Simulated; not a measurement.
# PdBiCl2, r2SCAN: a self-consistent calculation at fixed positions

Program: an electronic-structure code (development build), plane waves with its own PAW datasets. The cell is a known structure type with other elements put in, at an estimated volume. It was generated, and needn't be a real material.

## Input

Lengths are in Å, energies in eV and positions fractional. Keys for the starting density, mixing and convergence are left out.

```yaml
crystal:
  lattice:
    - [1.891031, 3.27536, 0.0]
    - [-1.891031, 3.27536, 0.0]
    - [0.0, -2.183573, 7.923056]
  atoms:
    - { symbol: Pd, position: [0.0, 0.0, 0.0] }
    - { symbol: Bi, position: [0.5, 0.5, 0.5] }
    - { symbol: Cl, position: [0.11215, 0.11215, 0.33645] }
    - { symbol: Cl, position: [0.88785, 0.88785, 0.66355] }
kpoints:
  mp_grid: { grid: [6, 6, 3], shift: [0.0, 0.0, 0.0] }
magnetization:
  spin_polarized: false
scf:
  occupations: { method: fermi_dirac }
  lower_state_search: "off"
hamiltonian:
  pseudopotentials: { kind: paw }
  xc: r2scan
basis:
  ecutwfc: 500
```

## Result

- Free energy: -21560.9487 eV per cell, -5390.2372 eV per atom (its zero depends on the PAW datasets)
- Energy extrapolated to zero smearing: -21560.9200 eV per cell
- Valence electrons: 47
- k-points at the start of the run: 34
- Spin: not polarised

Electrons near each atom are the smooth valence density's integral over a sphere (radii in Å: Pd 1.40, Bi 1.40, Cl 1.28). The spheres may overlap, only waves up to 11 Å⁻¹ are summed, and the values aren't ionic charges.

| Atom | Electrons |
|---|---|
| Pd 1 | 16.98 |
| Bi 2 | 13.00 |
| Cl 3 | 6.41 |
| Cl 4 | 6.41 |

Long-wave Fourier components of the smooth valence density, as its integral over the cell times exp(-iG·r), in electrons:

| h k l | d, Å | Re | Im |
|---|---|---|---|
| 0 0 1 | 7.923 | -2.90 | 0.00 |
| 0 0 2 | 3.962 | 19.7 | 0.00 |
| 1 0 0 | 3.245 | 9.71 | 0.00 |
| 1 1 -1 | 3.245 | 9.71 | 0.00 |
| 0 1 0 | 3.245 | 9.71 | 0.00 |
| 0 1 -1 | 3.158 | 21.6 | 0.00 |
| 1 0 -1 | 3.158 | 21.6 | 0.00 |
| 1 1 0 | 3.158 | 21.6 | 0.00 |
| 1 0 1 | 2.869 | 12.6 | 0.00 |
| 1 1 -2 | 2.869 | 12.6 | 0.00 |
| 0 1 1 | 2.869 | 12.6 | 0.00 |
| 0 1 -2 | 2.697 | -1.75 | 0.00 |
| 1 0 -2 | 2.697 | -1.75 | 0.00 |
| 1 1 1 | 2.697 | -1.75 | 0.00 |

This state isn't known to be the ground state.
